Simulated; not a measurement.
# YSiCo, a composed functional: a self-consistent calculation at fixed positions

Program: an electronic-structure code (development build), plane waves with its own PAW datasets. The cell is a known structure type with other elements put in, at an estimated volume. It was generated, and needn't be a real material.

## Input

Lengths are in Å, energies in eV and positions fractional. Keys for the starting density, mixing and convergence are left out.

```yaml
crystal:
  lattice:
    - [0.0, 2.936744, 2.936744]
    - [2.936744, 0.0, 2.936744]
    - [2.936744, 2.936744, 0.0]
  atoms:
    - { symbol: "Y", position: [0.5, 0.5, 0.5] }
    - { symbol: Si, position: [0.0, 0.0, 0.0] }
    - { symbol: Co, position: [0.25, 0.25, 0.25] }
kpoints:
  mp_grid: { grid: [3, 3, 3], shift: [0, 0, 0] }
magnetization:
  spin_polarized: false
scf:
  occupations: { method: fermi_dirac, width: 0.1443 }
hamiltonian:
  pseudopotentials: { kind: paw }
  xc: { exchange: pbe, correlation: pbe, exx: { coeff: 0.142 } }
basis:
  ecutwfc: 420
```

## Result

The hybrid ran on the mesh above. Its free energy and density were then corrected to a 5×5×5 mesh, by adding the change that a PBE run showed between the two meshes.

- Free energy: -9611.4791 eV per cell, -3203.8264 eV per atom (its zero depends on the PAW datasets)
- Valence electrons: 32
- k-points at the start of the run: 4
- Spin: not polarised

Electrons near each atom are the smooth valence density's integral over a sphere (radii in Å: Y 1.40, Si 1.40, Co 1.39). The spheres may overlap, only waves up to 11 Å⁻¹ are summed, and the values aren't ionic charges.

| Atom | Electrons |
|---|---|
| Y 1 | 9.31 |
| Si 2 | 3.52 |
| Co 3 | 17.13 |

Long-wave Fourier components of the smooth valence density, as the integral over the cell of the density times exp(-iG·r), in electrons:

| h k l | d, Å | Re | Im |
|---|---|---|---|
| 0 1 0 | 3.391 | -4.55 | -13.4 |
| 1 0 0 | 3.391 | -4.55 | -13.4 |
| 0 0 1 | 3.391 | -4.55 | -13.4 |
| 1 1 1 | 3.391 | -4.55 | 13.4 |
| 0 1 1 | 2.937 | -6.41 | 0.00 |
| 1 0 1 | 2.937 | -6.41 | 0.00 |
| 1 1 0 | 2.937 | -6.41 | 0.00 |
| 0 1 -1 | 2.077 | 13.0 | 0.00 |
| 1 0 -1 | 2.077 | 13.0 | 0.00 |
| 1 1 2 | 2.077 | 13.0 | 0.00 |
| 1 2 1 | 2.077 | 13.0 | 0.00 |
| 1 -1 0 | 2.077 | 13.0 | 0.00 |
| 2 1 1 | 2.077 | 13.0 | 0.00 |
| 0 2 1 | 1.771 | -2.30 | 8.49 |

This state isn't known to be the ground state. Spin polarisation was switched off, and a magnetic state may lie much lower.
